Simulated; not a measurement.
# IrMn3N, PBE: a self-consistent calculation at fixed positions

Program: an electronic-structure code (development build), plane waves with its own PAW datasets. The cell matches entry 1009040 of the Crystallography Open Database, at 1.021 times its volume per atom.

## Input

Lengths are in Å, energies in eV and positions fractional. Keys for the starting density, mixing and convergence are left out.

```yaml
crystal:
  lattice:
    - [3.940321, 0.0, 0.0]
    - [0.0, 3.940321, 0.0]
    - [0.0, 0.0, 3.940321]
  atoms:
    - { symbol: Ir, position: [0.0, 0.0, 0.0] }
    - { symbol: Mn, position: [0.0, 0.5, 0.5] }
    - { symbol: Mn, position: [0.5, 0.0, 0.5] }
    - { symbol: Mn, position: [0.5, 0.5, 0.0] }
    - { symbol: "N", position: [0.5, 0.5, 0.5] }
kpoints:
  mp_grid: { grid: [5, 5, 5], shift: [0.0, 0.0, 0.0] }
magnetization:
  spin_polarized: false
scf:
  occupations: { method: fermi_dirac }
  lower_state_search: "off"
hamiltonian:
  pseudopotentials: { kind: paw }
  xc: pbe
basis:
  ecutwfc: 420
```

## Result

- Free energy: -24015.7962 eV per cell, -4803.1592 eV per atom (its zero depends on the PAW datasets)
- Energy extrapolated to zero smearing: -24015.6607 eV per cell
- Valence electrons: 67
- k-points at the start of the run: 10
- Spin: not polarised

Electrons near each atom are the smooth valence density's integral over a sphere (radii in Å: Ir 1.40, Mn 1.40, N 1.02). The spheres may overlap, only waves up to 11 Å⁻¹ are summed, and the values aren't ionic charges.

| Atom | Electrons |
|---|---|
| Ir 1 | 15.81 |
| Mn 2 | 14.89 |
| Mn 3 | 14.89 |
| Mn 4 | 14.89 |
| N 5 | 5.10 |

Long-wave Fourier components of the smooth valence density, as its integral over the cell times exp(-iG·r), in electrons:

| h k l | d, Å | Re | Im |
|---|---|---|---|
| 0 0 1 | 3.940 | -3.49 | 0.00 |
| 0 1 0 | 3.940 | -3.49 | 0.00 |
| 1 0 0 | 3.940 | -3.49 | 0.00 |
| 0 1 1 | 2.786 | 2.35 | 0.00 |
| 0 1 -1 | 2.786 | 2.35 | 0.00 |
| 1 0 1 | 2.786 | 2.35 | 0.00 |
| 1 0 -1 | 2.786 | 2.35 | 0.00 |
| 1 1 0 | 2.786 | 2.35 | 0.00 |
| 1 -1 0 | 2.786 | 2.35 | 0.00 |
| 1 1 1 | 2.275 | 29.7 | 0.00 |
| 1 1 -1 | 2.275 | 29.7 | 0.00 |
| 1 -1 1 | 2.275 | 29.7 | 0.00 |
| 1 -1 -1 | 2.275 | 29.7 | 0.00 |
| 0 0 2 | 1.970 | 29.5 | 0.00 |

This state isn't known to be the ground state.
